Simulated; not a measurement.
# Sm3NPdNiSi3P4, r2SCAN: a self-consistent calculation at fixed positions

Program: an electronic-structure code (development build), plane waves with its own PAW datasets. The cell is a stack of two films. It was generated, and needn't be a real material.

## Input

Lengths are in Å, energies in eV and positions fractional. Keys for the starting density, mixing and convergence are left out.

```yaml
crystal:
  lattice:
    - [5.115253, -0.029535, 0.038355]
    - [0.029535, -5.047698, 0.050094]
    - [0.080839, -0.105579, 10.566829]
  atoms:
    - { symbol: Sm, position: [0.71371, 0.640207, 0.310606] }
    - { symbol: Sm, position: [0.714053, 0.130324, 0.101507] }
    - { symbol: Sm, position: [0.211247, 0.632202, 0.11143] }
    - { symbol: "N", position: [0.722897, 0.62672, 0.099984] }
    - { symbol: Pd, position: [0.187084, 0.111388, 0.311354] }
    - { symbol: Ni, position: [0.301186, 0.276863, 0.918774] }
    - { symbol: Si, position: [0.789423, 0.766528, 0.926215] }
    - { symbol: P, position: [0.04184, 0.527636, 0.518536] }
    - { symbol: P, position: [0.075132, 0.052794, 0.789093] }
    - { symbol: P, position: [0.549718, 0.020513, 0.512054] }
    - { symbol: P, position: [0.555005, 0.526224, 0.80333] }
    - { symbol: Si, position: [0.859351, 0.291014, 0.655422] }
    - { symbol: Si, position: [0.298652, 0.770835, 0.655562] }
kpoints:
  mp_grid: { grid: [4, 4, 2], shift: [0.0, 0.0, 0.5] }
magnetization:
  spin_polarized: false
scf:
  occupations: { method: fermi_dirac, width: 0.1466 }
  lower_state_search: standard
hamiltonian:
  pseudopotentials: { kind: paw }
  xc: r2scan
basis:
  ecutwfc: 500
```

## Result

- Free energy: -42932.1996 eV per cell, -3302.4769 eV per atom (its zero depends on the PAW datasets)
- Energy extrapolated to zero smearing: -42931.6630 eV per cell
- Valence electrons: 121
- k-points at the start of the run: 16
- Spin: not polarised

Electrons near each atom are the smooth valence density's integral over a sphere (radii in Å: Sm 1.40, N 1.02, Pd 1.40, Ni 1.38, Si 1.40, P 1.39). The spheres may overlap, only waves up to 11 Å⁻¹ are summed, and the values aren't ionic charges.

| Atom | Electrons |
|---|---|
| Sm 1 | 13.81 |
| Sm 2 | 13.79 |
| Sm 3 | 13.75 |
| N 4 | 4.92 |
| Pd 5 | 17.09 |
| Ni 6 | 17.84 |
| Si 7 | 3.66 |
| P 8 | 4.68 |
| P 9 | 4.92 |
| P 10 | 4.35 |
| P 11 | 4.83 |
| Si 12 | 3.64 |
| Si 13 | 3.43 |

Long-wave Fourier components of the smooth valence density, as its integral over the cell times exp(-iG·r), in electrons:

| h k l | d, Å | Re | Im |
|---|---|---|---|
| 0 0 1 | 10.564 | 23.4 | -25.6 |
| 0 0 2 | 5.282 | -3.72 | 4.41 |
| 1 0 0 | 5.115 | -1.16 | -11.2 |
| 0 1 0 | 5.047 | -1.89 | -10.9 |
| 1 0 1 | 4.631 | 0.67 | -10.5 |
| 0 1 1 | 4.589 | 3.12 | -12.5 |
| 1 0 -1 | 4.577 | -13.4 | -2.04 |
| 0 1 -1 | 4.519 | -14.7 | -6.34 |
| 1 0 2 | 3.702 | 10.5 | -4.12 |
| 0 1 2 | 3.686 | 10.9 | -2.26 |
| 1 0 -2 | 3.647 | -20.6 | 0.74 |
| 0 1 -2 | 3.613 | -18.7 | -9.02 |
| 1 1 0 | 3.613 | -14.3 | -2.27 |
| 1 -1 0 | 3.572 | 19.7 | -4.58 |

This state isn't known to be the ground state.
